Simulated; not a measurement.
# LuCeS2, r2SCAN: a self-consistent calculation at fixed positions

Program: an electronic-structure code (development build), plane waves with its own PAW datasets. The cell is a known structure type with other elements put in, at an estimated volume. It was generated, and needn't be a real material.

## Input

Lengths are in Å, energies in eV and positions fractional. Keys for the starting density, mixing and convergence are left out.

```yaml
crystal:
  lattice:
    - [1.933877, 3.349569, 0.0]
    - [-1.933877, 3.349569, 0.0]
    - [0.0, -2.233046, 7.081945]
  atoms:
    - { symbol: Lu, position: [0.0, 0.0, 0.0] }
    - { symbol: Ce, position: [0.5, 0.5, 0.5] }
    - { symbol: S, position: [0.23376, 0.23376, 0.70128] }
    - { symbol: S, position: [0.76624, 0.76624, 0.29872] }
kpoints:
  mp_grid: { grid: [5, 5, 3], shift: [0.0, 0.0, 0.5] }
magnetization:
  spin_polarized: false
scf:
  occupations: { method: fermi_dirac }
  lower_state_search: standard
hamiltonian:
  pseudopotentials: { kind: paw }
  xc: r2scan
basis:
  ecutwfc: 500
```

## Result

- Free energy: -23151.8004 eV per cell, -5787.9501 eV per atom (its zero depends on the PAW datasets)
- Energy extrapolated to zero smearing: -23151.7125 eV per cell
- Valence electrons: 49
- k-points at the start of the run: 24
- Spin: not polarised

Electrons near each atom are the smooth valence density's integral over a sphere (radii in Å: Lu 1.40, Ce 1.40, S 1.32). The spheres may overlap, only waves up to 11 Å⁻¹ are summed, and the values aren't ionic charges.

| Atom | Electrons |
|---|---|
| Lu 1 | 22.65 |
| Ce 2 | 9.58 |
| S 3 | 5.54 |
| S 4 | 5.54 |

Long-wave Fourier components of the smooth valence density, as its integral over the cell times exp(-iG·r), in electrons:

| h k l | d, Å | Re | Im |
|---|---|---|---|
| 0 0 1 | 7.082 | 9.90 | 0.00 |
| 0 0 2 | 3.541 | 19.1 | 0.00 |
| 0 1 0 | 3.309 | 13.3 | 0.00 |
| 1 0 0 | 3.309 | 13.3 | 0.00 |
| 1 1 -1 | 3.309 | 13.3 | 0.00 |
| 0 1 -1 | 3.195 | 17.0 | 0.00 |
| 1 0 -1 | 3.195 | 17.0 | 0.00 |
| 1 1 0 | 3.195 | 17.0 | 0.00 |
| 0 1 1 | 2.833 | 25.0 | 0.00 |
| 1 0 1 | 2.833 | 25.0 | 0.00 |
| 1 1 -2 | 2.833 | 25.0 | 0.00 |
| 0 1 -2 | 2.631 | 14.3 | 0.00 |
| 1 0 -2 | 2.631 | 14.3 | 0.00 |
| 1 1 1 | 2.631 | 14.3 | 0.00 |

This state isn't known to be the ground state.
